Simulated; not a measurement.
# Ce2In2N4O2, r2SCAN: a self-consistent calculation at fixed positions

Program: an electronic-structure code (development build), plane waves with its own PAW datasets. The cell is a known structure type with other elements put in, at an estimated volume. It was generated, and needn't be a real material.

## Input

Lengths are in Å, energies in eV and positions fractional. Keys for the starting density, mixing and convergence are left out.

```yaml
crystal:
  lattice:
    - [3.613471, 0.0, 0.0]
    - [0.0, 3.608194, 0.0]
    - [0.0, 0.0, 11.509188]
  atoms:
    - { symbol: Ce, position: [0.25, 0.25, 0.09857] }
    - { symbol: Ce, position: [0.75, 0.75, 0.90143] }
    - { symbol: In, position: [0.25, 0.25, 0.60786] }
    - { symbol: In, position: [0.75, 0.75, 0.39214] }
    - { symbol: "N", position: [0.25, 0.25, 0.408] }
    - { symbol: "N", position: [0.75, 0.75, 0.592] }
    - { symbol: "N", position: [0.25, 0.25, 0.7961] }
    - { symbol: "N", position: [0.75, 0.75, 0.2039] }
    - { symbol: O, position: [0.75, 0.25, 0.0] }
    - { symbol: O, position: [0.25, 0.75, 0.0] }
kpoints:
  mp_grid: { grid: [5, 5, 2], shift: [0.5, 0.0, 0.5] }
magnetization:
  spin_polarized: false
scf:
  occupations: { method: fermi_dirac }
  lower_state_search: standard
hamiltonian:
  pseudopotentials: { kind: paw }
  xc: r2scan
basis:
  ecutwfc: 500
```

## Result

- Free energy: -27081.2079 eV per cell, -2708.1208 eV per atom (its zero depends on the PAW datasets)
- Energy extrapolated to zero smearing: -27081.0706 eV per cell
- Valence electrons: 82
- k-points at the start of the run: 9
- Spin: not polarised

Electrons near each atom are the smooth valence density's integral over a sphere (radii in Å: Ce 1.40, In 1.40, N 1.02, O 0.95). The spheres may overlap, only waves up to 11 Å⁻¹ are summed, and the values aren't ionic charges.

| Atom | Electrons |
|---|---|
| Ce 1 | 9.67 |
| Ce 2 | 9.67 |
| In 3 | 11.32 |
| In 4 | 11.32 |
| N 5 | 4.53 |
| N 6 | 4.53 |
| N 7 | 4.59 |
| N 8 | 4.59 |
| O 9 | 5.97 |
| O 10 | 5.97 |

Long-wave Fourier components of the smooth valence density, as its integral over the cell times exp(-iG·r), in electrons:

| h k l | d, Å | Re | Im |
|---|---|---|---|
| 0 0 1 | 11.509 | 5.11 | 0.00 |
| 0 0 2 | 5.755 | 17.5 | 0.00 |
| 0 0 3 | 3.836 | 9.55 | 0.00 |
| 1 0 1 | 3.447 | 7.23 | 0.00 |
| 1 0 -1 | 3.447 | -7.23 | 0.00 |
| 0 1 1 | 3.443 | 7.23 | 0.00 |
| 0 1 -1 | 3.443 | -7.23 | 0.00 |
| 1 0 2 | 3.060 | -13.6 | 0.00 |
| 1 0 -2 | 3.060 | 13.6 | 0.00 |
| 0 1 2 | 3.057 | -13.6 | 0.00 |
| 0 1 -2 | 3.057 | 13.6 | 0.00 |
| 0 0 4 | 2.877 | -12.8 | 0.00 |
| 1 0 3 | 2.630 | -4.62 | 0.00 |
| 1 0 -3 | 2.630 | 4.62 | 0.00 |

This state isn't known to be the ground state.
